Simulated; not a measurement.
# CuEr2Sb3, PBE: a self-consistent calculation at fixed positions

Program: an electronic-structure code (development build), plane waves with its own PAW datasets. The cell is a known structure type with other elements put in, then strained and with its atoms displaced. It was generated, and needn't be a real material.

## Input

Lengths are in Å, energies in eV and positions fractional. Keys for the starting density, mixing and convergence are left out.

```yaml
crystal:
  lattice:
    - [4.205457, 0.033514, 0.126156]
    - [0.033514, 4.135223, -0.036621]
    - [0.278446, -0.080828, 9.536995]
  atoms:
    - { symbol: Cu, position: [0.008897, 0.012705, 0.011823] }
    - { symbol: Er, position: [0.000893, 0.488498, 0.742978] }
    - { symbol: Er, position: [0.504389, 0.029959, 0.255909] }
    - { symbol: Sb, position: [0.496557, 0.512819, 0.995244] }
    - { symbol: Sb, position: [0.991837, 0.516966, 0.389563] }
    - { symbol: Sb, position: [0.523698, 0.982781, 0.627107] }
kpoints:
  mp_grid: { grid: [4, 4, 2], shift: [0.0, 0.0, 0.5] }
magnetization:
  spin_polarized: false
scf:
  occupations: { method: fermi_dirac }
  lower_state_search: "off"
hamiltonian:
  pseudopotentials: { kind: paw }
  xc: pbe
basis:
  ecutwfc: 420
```

## Result

- Free energy: -50253.2331 eV per cell, -8375.5388 eV per atom (its zero depends on the PAW datasets)
- Energy extrapolated to zero smearing: -50252.6571 eV per cell
- Valence electrons: 108
- k-points at the start of the run: 16
- Spin: not polarised

Electrons near each atom are the smooth valence density's integral over a sphere (radii in Å: Cu 1.40, Er 1.40, Sb 1.40). The spheres may overlap, only waves up to 11 Å⁻¹ are summed, and the values aren't ionic charges.

| Atom | Electrons |
|---|---|
| Cu 1 | 18.23 |
| Er 2 | 19.97 |
| Er 3 | 19.94 |
| Sb 4 | 13.08 |
| Sb 5 | 13.06 |
| Sb 6 | 13.08 |

Long-wave Fourier components of the smooth valence density, as its integral over the cell times exp(-iG·r), in electrons:

| h k l | d, Å | Re | Im |
|---|---|---|---|
| 0 0 1 | 9.523 | 10.1 | 0.14 |
| 0 0 2 | 4.762 | -5.76 | -2.27 |
| 1 0 0 | 4.199 | 5.32 | 1.46 |
| 0 1 0 | 4.134 | 4.93 | -2.49 |
| 1 0 1 | 3.930 | 3.98 | 14.8 |
| 0 1 -1 | 3.818 | 8.32 | 18.1 |
| 0 1 1 | 3.768 | 4.09 | -21.8 |
| 1 0 -1 | 3.761 | 4.69 | -19.8 |
| 1 0 2 | 3.247 | 8.19 | 12.0 |
| 0 0 3 | 3.174 | 38.9 | -4.24 |
| 0 1 -2 | 3.150 | 3.86 | 22.1 |
| 0 1 2 | 3.094 | 3.77 | -14.7 |
| 1 0 -2 | 3.061 | 6.70 | -14.0 |
| 1 1 0 | 2.971 | -22.8 | 0.49 |

This state isn't known to be the ground state.
